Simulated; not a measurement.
# AsCa3Cl3, a composed functional: a self-consistent calculation at fixed positions

Program: an electronic-structure code (development build), plane waves with its own PAW datasets. The cell is a known structure type with other elements put in, at an estimated volume. It was generated, and needn't be a real material.

## Input

Lengths are in Å, energies in eV and positions fractional. Keys for the starting density, mixing and convergence are left out.

```yaml
crystal:
  lattice:
    - [5.681171, 0.0, 0.0]
    - [0.0, 5.681171, 0.0]
    - [0.0, 0.0, 5.681171]
  atoms:
    - { symbol: As, position: [0.0, 0.0, 0.0] }
    - { symbol: Ca, position: [0.5, 0.0, 0.0] }
    - { symbol: Ca, position: [0.0, 0.5, 0.0] }
    - { symbol: Ca, position: [0.0, 0.0, 0.5] }
    - { symbol: Cl, position: [0.0, 0.5, 0.5] }
    - { symbol: Cl, position: [0.5, 0.0, 0.5] }
    - { symbol: Cl, position: [0.5, 0.5, 0.0] }
kpoints:
  mp_grid: { grid: [3, 3, 3], shift: [0.5, 0.5, 0.5] }
magnetization:
  spin_polarized: false
scf:
  occupations: { method: fermi_dirac }
  lower_state_search: "off"
hamiltonian:
  pseudopotentials: { kind: paw }
  xc: { exchange: b88, correlation: none }
basis:
  ecutwfc: 420
```

## Result

- Free energy: -13430.3004 eV per cell, -1918.6143 eV per atom (its zero depends on the PAW datasets)
- Energy extrapolated to zero smearing: -13430.3004 eV per cell
- Valence electrons: 66
- k-points at the start of the run: 4
- Spin: not polarised

Electrons near each atom are the smooth valence density's integral over a sphere (radii in Å: As 1.40, Ca 1.40, Cl 1.28). The spheres may overlap, only waves up to 11 Å⁻¹ are summed, and the values aren't ionic charges.

| Atom | Electrons |
|---|---|
| As 1 | 14.34 |
| Ca 2 | 8.46 |
| Ca 3 | 8.46 |
| Ca 4 | 8.46 |
| Cl 5 | 6.26 |
| Cl 6 | 6.26 |
| Cl 7 | 6.26 |

Long-wave Fourier components of the smooth valence density, as its integral over the cell times exp(-iG·r), in electrons:

| h k l | d, Å | Re | Im |
|---|---|---|---|
| 0 0 1 | 5.681 | 15.7 | 0.00 |
| 0 1 0 | 5.681 | 15.7 | 0.00 |
| 1 0 0 | 5.681 | 15.7 | 0.00 |
| 0 1 1 | 4.017 | 0.48 | 0.00 |
| 0 1 -1 | 4.017 | 0.48 | 0.00 |
| 1 0 1 | 4.017 | 0.48 | 0.00 |
| 1 0 -1 | 4.017 | 0.48 | 0.00 |
| 1 1 0 | 4.017 | 0.48 | 0.00 |
| 1 -1 0 | 4.017 | 0.48 | 0.00 |
| 1 1 1 | 3.280 | 4.68 | 0.00 |
| 1 1 -1 | 3.280 | 4.68 | 0.00 |
| 1 -1 1 | 3.280 | 4.68 | 0.00 |
| 1 -1 -1 | 3.280 | 4.68 | 0.00 |
| 0 0 2 | 2.841 | 35.7 | 0.00 |

This state isn't known to be the ground state.
